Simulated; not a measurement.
# P4Sn2Zn2, revPBE: a self-consistent calculation at fixed positions

Program: an electronic-structure code (development build), plane waves with its own PAW datasets. The cell is a known structure type with other elements put in, at an estimated volume. It was generated, and needn't be a real material.

## Input

Lengths are in Å, energies in eV and positions fractional. Keys for the starting density, mixing and convergence are left out.

```yaml
crystal:
  lattice:
    - [0.0, 5.735692, 0.0]
    - [5.735692, 0.0, 0.0]
    - [2.867846, 2.867846, -5.639591]
  atoms:
    - { symbol: P, position: [0.375, 0.389, 0.75] }
    - { symbol: P, position: [0.611, 0.125, 0.25] }
    - { symbol: P, position: [0.875, 0.861, 0.75] }
    - { symbol: P, position: [0.139, 0.625, 0.25] }
    - { symbol: Sn, position: [0.5, 0.5, 0.0] }
    - { symbol: Sn, position: [0.25, 0.75, 0.5] }
    - { symbol: Zn, position: [0.0, 0.0, 0.0] }
    - { symbol: Zn, position: [0.75, 0.25, 0.5] }
kpoints:
  mp_grid: { grid: [4, 4, 3], shift: [0.0, 0.0, 0.5] }
magnetization:
  spin_polarized: false
scf:
  occupations: { method: fermi_dirac }
  lower_state_search: "off"
hamiltonian:
  pseudopotentials: { kind: paw }
  xc: revpbe
basis:
  ecutwfc: 420
```

## Result

- Free energy: -21739.3544 eV per cell, -2717.4193 eV per atom (its zero depends on the PAW datasets)
- Energy extrapolated to zero smearing: -21739.3544 eV per cell
- Valence electrons: 72
- k-points at the start of the run: 17
- Spin: not polarised

Electrons near each atom are the smooth valence density's integral over a sphere (radii in Å: P 1.39, Sn 1.40, Zn 1.40). The spheres may overlap, only waves up to 11 Å⁻¹ are summed, and the values aren't ionic charges.

| Atom | Electrons |
|---|---|
| P 1 | 4.66 |
| P 2 | 4.66 |
| P 3 | 4.66 |
| P 4 | 4.66 |
| Sn 5 | 12.53 |
| Sn 6 | 12.53 |
| Zn 7 | 11.18 |
| Zn 8 | 11.18 |

Long-wave Fourier components of the smooth valence density, as its integral over the cell times exp(-iG·r), in electrons:

| h k l | d, Å | Re | Im |
|---|---|---|---|
| 0 1 0 | 5.113 | -1.23 | 1.23 |
| 0 1 1 | 5.113 | -1.23 | -1.23 |
| 1 0 0 | 5.113 | -1.23 | -1.23 |
| 1 0 1 | 5.113 | -1.23 | 1.23 |
| 1 1 0 | 3.293 | 35.2 | 8.76 |
| 1 1 2 | 3.293 | 35.2 | -8.76 |
| 1 -1 1 | 3.293 | 35.2 | 8.76 |
| 1 -1 -1 | 3.293 | 35.2 | -8.76 |
| 0 1 2 | 3.144 | 0.49 | -0.49 |
| 0 1 -1 | 3.144 | 0.49 | 0.49 |
| 1 0 2 | 3.144 | 0.49 | 0.49 |
| 1 0 -1 | 3.144 | 0.49 | -0.49 |
| 0 2 1 | 2.868 | 25.7 | 0.00 |
| 2 0 1 | 2.868 | 25.7 | 0.00 |

This state isn't known to be the ground state.
